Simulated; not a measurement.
# CeFe2Os, PBE: a self-consistent calculation at fixed positions

Program: an electronic-structure code (development build), plane waves with its own PAW datasets. The cell is a known structure type with other elements put in, then strained and with its atoms displaced. It was generated, and needn't be a real material.

## Input

Lengths are in Å, energies in eV and positions fractional. Keys for the starting density, mixing and convergence are left out.

```yaml
crystal:
  lattice:
    - [-0.05546, 3.450959, 3.403961]
    - [3.303334, -0.056776, 3.405277]
    - [3.237543, 3.386484, 0.009015]
  atoms:
    - { symbol: Ce, position: [0.028972, 0.979668, 0.909891] }
    - { symbol: Fe, position: [0.288684, 0.252825, 0.139389] }
    - { symbol: Fe, position: [0.742604, 0.729505, 0.767837] }
    - { symbol: Os, position: [0.521584, 0.4682, 0.405891] }
kpoints:
  mp_grid: { grid: [5, 5, 5], shift: [0.5, 0.5, 0.5] }
magnetization:
  spin_polarized: false
scf:
  occupations: { method: fermi_dirac }
  lower_state_search: "off"
hamiltonian:
  pseudopotentials: { kind: paw }
  xc: pbe
basis:
  ecutwfc: 420
```

## Result

- Free energy: -26918.2138 eV per cell, -6729.5535 eV per atom (its zero depends on the PAW datasets)
- Energy extrapolated to zero smearing: -26918.0212 eV per cell
- Valence electrons: 60
- k-points at the start of the run: 63
- Spin: not polarised

Electrons near each atom are the smooth valence density's integral over a sphere (radii in Å: Ce 1.40, Fe 1.40, Os 1.40). The spheres may overlap, only waves up to 11 Å⁻¹ are summed, and the values aren't ionic charges.

| Atom | Electrons |
|---|---|
| Ce 1 | 9.43 |
| Fe 2 | 15.42 |
| Fe 3 | 15.55 |
| Os 4 | 14.48 |

Long-wave Fourier components of the smooth valence density, as its integral over the cell times exp(-iG·r), in electrons:

| h k l | d, Å | Re | Im |
|---|---|---|---|
| 0 1 0 | 3.951 | -6.42 | -1.50 |
| 1 0 0 | 3.948 | -8.47 | 0.70 |
| 1 1 1 | 3.862 | -7.85 | -4.82 |
| 0 0 1 | 3.849 | 5.93 | 0.16 |
| 1 0 1 | 3.445 | -8.88 | 2.14 |
| 1 1 0 | 3.400 | -8.15 | 1.39 |
| 0 1 1 | 3.297 | -10.4 | 2.77 |
| 1 -1 0 | 2.426 | 28.7 | -6.16 |
| 2 1 1 | 2.423 | 28.2 | 7.31 |
| 0 1 -1 | 2.417 | 26.1 | -7.93 |
| 1 2 1 | 2.370 | 24.9 | 12.4 |
| 1 0 -1 | 2.363 | 22.2 | -12.5 |
| 1 1 2 | 2.340 | 17.0 | 16.7 |
| 2 0 1 | 2.088 | -5.45 | -1.54 |

This state isn't known to be the ground state.
